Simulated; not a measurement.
# N2Ba4H2, r2SCAN: a self-consistent calculation at fixed positions

Program: an electronic-structure code (development build), plane waves with its own PAW datasets. The cell is disordered. It was generated, and needn't be a real material.

## Input

Lengths are in Å, energies in eV and positions fractional. Keys for the starting density, mixing and convergence are left out.

```yaml
crystal:
  lattice:
    - [5.033603, -0.837658, 0.501012]
    - [0.366081, 5.659031, -0.984434]
    - [-0.760005, 0.452385, 7.481725]
  atoms:
    - { symbol: "N", position: [0.146249, 0.090092, 0.872594] }
    - { symbol: "N", position: [0.07303, 0.297174, 0.698264] }
    - { symbol: Ba, position: [0.570855, 0.044798, 0.644209] }
    - { symbol: Ba, position: [0.316017, 0.566887, 0.003979] }
    - { symbol: Ba, position: [0.81962, 0.059091, 0.166965] }
    - { symbol: Ba, position: [0.01339, 0.619634, 0.452067] }
    - { symbol: H, position: [0.825839, 0.637815, 0.985227] }
    - { symbol: H, position: [0.855481, 0.415032, 0.862576] }
kpoints:
  mp_grid: { grid: [4, 3, 3], shift: [0.5, 0.0, 0.5] }
magnetization:
  spin_polarized: false
scf:
  occupations: { method: gaussian, width: 0.013 }
  lower_state_search: "off"
hamiltonian:
  pseudopotentials: { kind: paw }
  xc: r2scan
basis:
  ecutwfc: 500
```

## Result

- Free energy: -24656.5487 eV per cell, -3082.0686 eV per atom (its zero depends on the PAW datasets)
- Energy extrapolated to zero smearing: -24656.5483 eV per cell
- Valence electrons: 52
- k-points at the start of the run: 18
- Spin: not polarised

Electrons near each atom are the smooth valence density's integral over a sphere (radii in Å: N 1.02, Ba 1.40, H 0.66). The spheres may overlap, only waves up to 11 Å⁻¹ are summed, and the values aren't ionic charges.

| Atom | Electrons |
|---|---|
| N 1 | 4.47 |
| N 2 | 4.47 |
| Ba 3 | 7.38 |
| Ba 4 | 7.40 |
| Ba 5 | 7.39 |
| Ba 6 | 7.38 |
| H 7 | 0.60 |
| H 8 | 0.52 |

Long-wave Fourier components of the smooth valence density, as its integral over the cell times exp(-iG·r), in electrons:

| h k l | d, Å | Re | Im |
|---|---|---|---|
| 0 0 1 | 7.479 | 2.81 | 5.49 |
| 0 1 0 | 5.677 | 2.93 | -3.54 |
| 1 0 0 | 5.092 | 8.29 | -2.06 |
| 0 1 -1 | 4.807 | -6.93 | -3.41 |
| 0 1 1 | 4.282 | 6.46 | 0.67 |
| 1 0 -1 | 4.260 | -7.51 | -2.66 |
| 1 0 1 | 4.160 | 4.05 | -5.28 |
| 1 -1 0 | 4.032 | -4.51 | 9.51 |
| 0 0 2 | 3.740 | 2.63 | -3.56 |
| 1 -1 1 | 3.649 | 8.92 | 5.68 |
| 1 1 0 | 3.587 | -3.01 | 4.75 |
| 1 -1 -1 | 3.457 | 7.96 | 5.47 |
| 1 1 -1 | 3.359 | 2.43 | 3.84 |
| 0 1 -2 | 3.310 | -4.80 | 13.6 |

This state isn't known to be the ground state.
